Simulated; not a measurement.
# BaGaHSn, PBE: a self-consistent calculation at fixed positions

Program: an electronic-structure code (development build), plane waves with its own PAW datasets. The cell is strained, with displaced atoms. It was generated, and needn't be a real material.

## Input

Lengths are in Å, energies in eV and positions fractional. Keys for the starting density, mixing and convergence are left out.

```yaml
crystal:
  lattice:
    - [4.624021, -0.008275, -0.000856]
    - [-2.319177, 4.058755, -0.014938]
    - [-0.000994, -0.020619, 5.338327]
  atoms:
    - { symbol: Ba, position: [0.973507, 0.939956, 0.997608] }
    - { symbol: Ga, position: [0.629972, 0.344591, 0.527077] }
    - { symbol: H, position: [0.656608, 0.298191, 0.849604] }
    - { symbol: Sn, position: [0.340396, 0.641638, 0.417485] }
kpoints:
  mp_grid: { grid: [5, 5, 4], shift: [0.0, 0.0, 0.0] }
magnetization:
  spin_polarized: false
scf:
  occupations: { method: fermi_dirac }
  lower_state_search: "off"
hamiltonian:
  pseudopotentials: { kind: paw }
  xc: pbe
basis:
  ecutwfc: 420
```

## Result

- Free energy: -15774.1972 eV per cell, -3943.5493 eV per atom (its zero depends on the PAW datasets)
- Energy extrapolated to zero smearing: -15774.1884 eV per cell
- Valence electrons: 38
- k-points at the start of the run: 51
- Spin: not polarised

Electrons near each atom are the smooth valence density's integral over a sphere (radii in Å: Ba 1.40, Ga 1.40, H 0.66, Sn 1.40). The spheres may overlap, only waves up to 11 Å⁻¹ are summed, and the values aren't ionic charges.

| Atom | Electrons |
|---|---|
| Ba 1 | 7.35 |
| Ga 2 | 12.11 |
| H 3 | 0.65 |
| Sn 4 | 12.37 |

Long-wave Fourier components of the smooth valence density, as its integral over the cell times exp(-iG·r), in electrons:

| h k l | d, Å | Re | Im |
|---|---|---|---|
| 0 0 1 | 5.338 | -13.9 | -2.98 |
| 0 1 0 | 4.054 | -7.67 | 0.43 |
| 1 -1 0 | 4.023 | -0.99 | -2.24 |
| 1 0 0 | 4.011 | -7.94 | 0.58 |
| 0 1 -1 | 3.241 | 8.17 | 1.15 |
| 1 -1 1 | 3.218 | 14.0 | 1.50 |
| 0 1 1 | 3.217 | 18.6 | 4.54 |
| 1 0 -1 | 3.213 | 19.2 | -0.40 |
| 1 -1 -1 | 3.208 | 1.74 | 0.10 |
| 1 0 1 | 3.200 | 8.55 | 1.49 |
| 0 0 2 | 2.669 | 14.1 | 4.13 |
| 1 -2 0 | 2.337 | 15.2 | -0.63 |
| 1 1 0 | 2.330 | 16.0 | 3.04 |
| 2 -1 0 | 2.312 | 15.0 | 2.25 |

This state isn't known to be the ground state.
